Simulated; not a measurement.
# F6YCs2Na, revPBE: a self-consistent calculation at fixed positions

Program: an electronic-structure code (development build), plane waves with its own PAW datasets. The cell is disordered. It was generated, and needn't be a real material.

## Input

Lengths are in Å, energies in eV and positions fractional. Keys for the starting density, mixing and convergence are left out.

```yaml
crystal:
  lattice:
    - [5.823145, -0.9055, 0.063646]
    - [0.538437, 6.219912, 0.59886]
    - [-0.100453, -1.974825, 5.299047]
  atoms:
    - { symbol: F, position: [0.359333, 0.719714, 0.142542] }
    - { symbol: F, position: [0.56909, 0.194051, 0.592139] }
    - { symbol: F, position: [0.863274, 0.254179, 0.57523] }
    - { symbol: F, position: [0.677356, 0.021896, 0.102561] }
    - { symbol: F, position: [0.169631, 0.330513, 0.14903] }
    - { symbol: F, position: [0.183226, 0.013368, 0.715683] }
    - { symbol: "Y", position: [0.783156, 0.868758, 0.66666] }
    - { symbol: Cs, position: [0.738514, 0.462697, 0.080013] }
    - { symbol: Cs, position: [0.260525, 0.530869, 0.640518] }
    - { symbol: Na, position: [0.117924, 0.007548, 0.278999] }
kpoints:
  mp_grid: { grid: [3, 3, 4], shift: [0.5, 0.5, 0.5] }
magnetization:
  spin_polarized: false
scf:
  occupations: { method: fermi_dirac }
  lower_state_search: "off"
hamiltonian:
  pseudopotentials: { kind: paw }
  xc: revpbe
basis:
  ecutwfc: 420
```

## Result

- Free energy: -21559.6199 eV per cell, -2155.9620 eV per atom (its zero depends on the PAW datasets)
- Energy extrapolated to zero smearing: -21559.5685 eV per cell
- Valence electrons: 80
- k-points at the start of the run: 18
- Spin: not polarised

Electrons near each atom are the smooth valence density's integral over a sphere (radii in Å: F 0.96, Y 1.40, Cs 1.40, Na 1.40). The spheres may overlap, only waves up to 11 Å⁻¹ are summed, and the values aren't ionic charges.

| Atom | Electrons |
|---|---|
| F 1 | 6.67 |
| F 2 | 6.66 |
| F 3 | 6.68 |
| F 4 | 6.62 |
| F 5 | 6.68 |
| F 6 | 6.62 |
| Y 7 | 8.53 |
| Cs 8 | 6.71 |
| Cs 9 | 6.72 |
| Na 10 | 8.27 |

Long-wave Fourier components of the smooth valence density, as its integral over the cell times exp(-iG·r), in electrons:

| h k l | d, Å | Re | Im |
|---|---|---|---|
| 0 1 0 | 6.049 | 11.9 | -8.53 |
| 1 0 0 | 5.878 | 3.72 | -1.00 |
| 0 0 1 | 5.462 | -3.19 | -0.61 |
| 0 1 -1 | 4.696 | -6.00 | 4.02 |
| 1 -1 0 | 4.340 | -0.41 | 8.69 |
| 1 1 0 | 4.101 | 8.50 | -0.75 |
| 1 0 1 | 4.062 | -11.7 | -2.77 |
| 1 0 -1 | 3.942 | 3.44 | -1.69 |
| 1 -1 1 | 3.800 | 4.06 | 4.24 |
| 0 1 1 | 3.619 | -4.07 | 8.78 |
| 1 1 -1 | 3.550 | 3.55 | -3.28 |
| 1 -1 -1 | 3.101 | -4.66 | 5.57 |
| 1 1 1 | 3.063 | -12.6 | -4.78 |
| 0 2 0 | 3.025 | 4.76 | 1.66 |

This state isn't known to be the ground state.
